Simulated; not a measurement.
# Zn2Fe4O8, PBE +U: a self-consistent calculation at fixed positions

Program: an electronic-structure code (development build), plane waves with its own PAW datasets. The cell is strained, with displaced atoms. It was generated, and needn't be a real material.

## Input

Lengths are in Å, energies in eV and positions fractional. Keys for the starting density, mixing and convergence are left out.

```yaml
crystal:
  lattice:
    - [-0.001275, 4.303366, 4.308274]
    - [4.293427, 0.002259, 4.304739]
    - [4.301582, 4.307986, -0.005895]
  atoms:
    - { symbol: Zn, position: [0.130651, 0.125445, 0.123042] }
    - { symbol: Zn, position: [0.871412, 0.881575, 0.871757] }
    - { symbol: Fe, position: [0.500582, 0.49735, 0.504247] }
    - { symbol: Fe, position: [0.994892, 0.500757, 0.508324] }
    - { symbol: Fe, position: [0.500315, 0.507001, 0.990709] }
    - { symbol: Fe, position: [0.497912, 0.989815, 0.503166] }
    - { symbol: O, position: [0.269263, 0.254122, 0.266137] }
    - { symbol: O, position: [0.292047, 0.735374, 0.739025] }
    - { symbol: O, position: [0.273957, 0.265983, 0.704346] }
    - { symbol: O, position: [0.742179, 0.281066, 0.736298] }
    - { symbol: O, position: [0.716271, 0.268335, 0.260301] }
    - { symbol: O, position: [0.733596, 0.746385, 0.745018] }
    - { symbol: O, position: [0.261587, 0.721738, 0.256027] }
    - { symbol: O, position: [0.740966, 0.735016, 0.288169] }
kpoints:
  mp_grid: { grid: [4, 4, 4], shift: [0.5, 0.5, 0.0] }
magnetization:
  spin_polarized: true
scf:
  occupations: { method: fermi_dirac }
hamiltonian:
  pseudopotentials: { kind: paw }
  xc: pbe
  hubbard:
    projectors: all-electron-ortho-atomic
    sites: [{ species: Fe, l: d, u_eff: 4.97 }]
basis:
  ecutwfc: 420
```

## Result

- Free energy: -29089.7174 eV per cell, -2077.8370 eV per atom (its zero depends on the PAW datasets)
- Energy extrapolated to zero smearing: -29089.7174 eV per cell
- Valence electrons: 136
- k-points at the start of the run: 32
- Spin: collinear
- Total spin moment of the cell: about 0.0 μB

Electrons near each atom are the smooth valence density's integral over a sphere (radii in Å: Zn 1.40, Fe 1.40, O 0.95). The spheres may overlap, only waves up to 11 Å⁻¹ are summed, and the values aren't ionic charges. The spin moments are the program's own, from other spheres that don't overlap.

| Atom | Electrons | Spin moment, μB |
|---|---|---|
| Zn 1 | 11.46 | 0.00 |
| Zn 2 | 11.50 | 0.00 |
| Fe 3 | 15.68 | 3.92 |
| Fe 4 | 15.51 | -3.96 |
| Fe 5 | 15.60 | 3.92 |
| Fe 6 | 15.67 | -3.92 |
| O 7 | 5.70 | -0.10 |
| O 8 | 5.74 | 0.08 |
| O 9 | 5.72 | -0.07 |
| O 10 | 5.73 | 0.08 |
| O 11 | 5.68 | 0.11 |
| O 12 | 5.72 | -0.08 |
| O 13 | 5.69 | 0.09 |
| O 14 | 5.71 | -0.11 |

Long-wave Fourier components of the smooth valence density, as the integral over the cell of the density times exp(-iG·r), in electrons:

| h k l | d, Å | Re | Im |
|---|---|---|---|
| 0 0 1 | 4.977 | -17.8 | 2.24 |
| 1 0 0 | 4.970 | -18.8 | 0.39 |
| 1 1 1 | 4.968 | 16.9 | 0.79 |
| 0 1 0 | 4.965 | -17.0 | 0.99 |
| 1 1 0 | 4.309 | -0.01 | -1.77 |
| 1 0 1 | 4.304 | -0.65 | -1.14 |
| 0 1 1 | 4.298 | 0.25 | -0.78 |
| 1 0 -1 | 3.047 | 18.0 | 0.74 |
| 0 1 -1 | 3.046 | 17.8 | 1.28 |
| 2 1 1 | 3.045 | -17.7 | -0.97 |
| 1 1 2 | 3.044 | -17.7 | 0.03 |
| 1 2 1 | 3.040 | -17.4 | 2.90 |
| 1 -1 0 | 3.039 | 17.6 | 0.35 |
| 1 1 -1 | 2.600 | 31.1 | -0.32 |

This state isn't known to be the ground state.
